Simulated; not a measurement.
# ScV2O8K3, LDA: a self-consistent calculation at fixed positions

Program: an electronic-structure code (development build), plane waves with its own PAW datasets. The cell is strained, with displaced atoms. It was generated, and needn't be a real material.

## Input

Lengths are in Å, energies in eV and positions fractional. Keys for the starting density, mixing and convergence are left out.

```yaml
crystal:
  lattice:
    - [5.68192888, 0.05815542, -0.01980535]
    - [-2.79060034, 5.03764816, -0.00730338]
    - [-0.02568394, -0.02576496, 7.30818328]
  atoms:
    - { symbol: Sc, position: [0.99559979, 0.99397163, 0.49648104] }
    - { symbol: V, position: [0.67926306, 0.34891442, 0.75072507], spin: 2.0 }
    - { symbol: V, position: [0.3696894, 0.65922809, 0.25125128], spin: 2.0 }
    - { symbol: O, position: [0.66462986, 0.3385872, 0.95799131] }
    - { symbol: O, position: [0.36429968, 0.67550339, 0.03956521] }
    - { symbol: O, position: [0.33091299, 0.16279137, 0.66774019] }
    - { symbol: O, position: [0.82399799, 0.14845911, 0.67506215] }
    - { symbol: O, position: [0.82075851, 0.65388509, 0.65480262] }
    - { symbol: O, position: [0.16007955, 0.34644513, 0.3334119] }
    - { symbol: O, position: [0.15116808, 0.82491276, 0.32650318] }
    - { symbol: O, position: [0.66092145, 0.8361667, 0.34234997] }
    - { symbol: K, position: [0.67998591, 0.33284165, 0.32266063] }
    - { symbol: K, position: [0.33284153, 0.66201769, 0.67860373] }
    - { symbol: K, position: [0.01745347, 0.00082131, 0.02430272] }
kpoints:
  mp_grid: { grid: [4, 4, 3], shift: [0.0, 0.0, 0.0] }
magnetization:
  spin_polarized: true
scf:
  occupations: { method: gaussian, width: 0.0118 }
hamiltonian:
  pseudopotentials: { kind: paw }
  xc: lda
basis:
  ecutwfc: 420
```

## Result

- Free energy: -16755.1413 eV per cell, -1196.7958 eV per atom (its zero depends on the PAW datasets)
- Energy extrapolated to zero smearing: -16755.1413 eV per cell
- Valence electrons: 112
- k-points at the start of the run: 26
- Spin: collinear, with every site's spin moment under 0.01 μB

Electrons near each atom are the smooth valence density's integral over a sphere (radii in Å: Sc 1.40, V 1.40, O 0.95, K 1.40). The spheres may overlap, only waves up to 11 Å⁻¹ are summed, and the values aren't ionic charges.

| Atom | Electrons |
|---|---|
| Sc 1 | 10.22 |
| V 2 | 15.18 |
| V 3 | 15.33 |
| O 4 | 5.86 |
| O 5 | 5.79 |
| O 6 | 5.64 |
| O 7 | 5.67 |
| O 8 | 5.74 |
| O 9 | 5.70 |
| O 10 | 5.61 |
| O 11 | 5.85 |
| K 12 | 7.88 |
| K 13 | 7.88 |
| K 14 | 7.82 |

Long-wave Fourier components of the smooth valence density, as its integral over the cell times exp(-iG·r), in electrons:

| h k l | d, Å | Re | Im |
|---|---|---|---|
| 0 0 1 | 7.308 | -15.2 | -1.25 |
| 0 1 0 | 5.066 | -3.60 | 1.20 |
| 1 0 0 | 4.998 | -3.72 | 2.66 |
| 1 -1 0 | 4.913 | 0.86 | 1.17 |
| 0 1 -1 | 4.177 | -22.8 | 0.06 |
| 0 1 1 | 4.150 | 11.3 | -1.78 |
| 1 0 -1 | 4.144 | 8.98 | -1.08 |
| 1 0 1 | 4.108 | -23.4 | -1.23 |
| 1 -1 -1 | 4.082 | -23.7 | 1.64 |
| 1 -1 1 | 4.072 | 12.4 | -2.97 |
| 0 0 2 | 3.654 | -18.9 | -1.04 |
| 0 1 -2 | 2.973 | 12.6 | 2.61 |
| 1 0 -2 | 2.963 | 19.9 | -0.45 |
| 0 1 2 | 2.954 | 20.8 | -0.73 |

This state isn't known to be the ground state.
